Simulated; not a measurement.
# HoS2Rb, PBE: a self-consistent calculation at fixed positions

Program: an electronic-structure code (development build), plane waves with its own PAW datasets. The cell matches entry 4030786 of the Crystallography Open Database, at 1.025 times its volume per atom.

## Input

Lengths are in Å, energies in eV and positions fractional. Keys for the starting density, mixing and convergence are left out.

```yaml
crystal:
  lattice:
    - [2.035052, 3.524809, 0.0]
    - [-2.035052, 3.524809, 0.0]
    - [0.0, -2.349873, 7.677112]
  atoms:
    - { symbol: Ho, position: [0.5, 0.5, 0.5] }
    - { symbol: S, position: [0.2309, 0.2309, 0.6927] }
    - { symbol: S, position: [0.7691, 0.7691, 0.3073] }
    - { symbol: Rb, position: [0.0, 0.0, 0.0] }
kpoints:
  mp_grid: { grid: [5, 5, 3], shift: [0.5, 0.5, 0.0] }
magnetization:
  spin_polarized: false
scf:
  occupations: { method: fermi_dirac }
  lower_state_search: "off"
hamiltonian:
  pseudopotentials: { kind: paw }
  xc: pbe
basis:
  ecutwfc: 420
```

## Result

- Free energy: -16395.1539 eV per cell, -4098.7885 eV per atom (its zero depends on the PAW datasets)
- Energy extrapolated to zero smearing: -16394.8094 eV per cell
- Valence electrons: 42
- k-points at the start of the run: 24
- Spin: not polarised

Electrons near each atom are the smooth valence density's integral over a sphere (radii in Å: Ho 1.40, S 1.32, Rb 1.40). The spheres may overlap, only waves up to 11 Å⁻¹ are summed, and the values aren't ionic charges.

| Atom | Electrons |
|---|---|
| Ho 1 | 18.87 |
| S 2 | 5.33 |
| S 3 | 5.33 |
| Rb 4 | 7.48 |

Long-wave Fourier components of the smooth valence density, as its integral over the cell times exp(-iG·r), in electrons:

| h k l | d, Å | Re | Im |
|---|---|---|---|
| 0 0 1 | 7.677 | -15.3 | 0.00 |
| 0 0 2 | 3.839 | 15.2 | 0.00 |
| 0 1 0 | 3.484 | -9.01 | 0.00 |
| 1 0 0 | 3.484 | -9.01 | 0.00 |
| 1 1 -1 | 3.484 | -9.01 | 0.00 |
| 0 1 -1 | 3.370 | 13.1 | 0.00 |
| 1 0 -1 | 3.370 | 13.1 | 0.00 |
| 1 1 0 | 3.370 | 13.1 | 0.00 |
| 0 1 1 | 3.006 | 22.5 | 0.00 |
| 1 0 1 | 3.006 | 22.5 | 0.00 |
| 1 1 -2 | 3.006 | 22.5 | 0.00 |
| 0 1 -2 | 2.799 | -6.46 | 0.00 |
| 1 0 -2 | 2.799 | -6.46 | 0.00 |
| 1 1 1 | 2.799 | -6.46 | 0.00 |

This state isn't known to be the ground state.
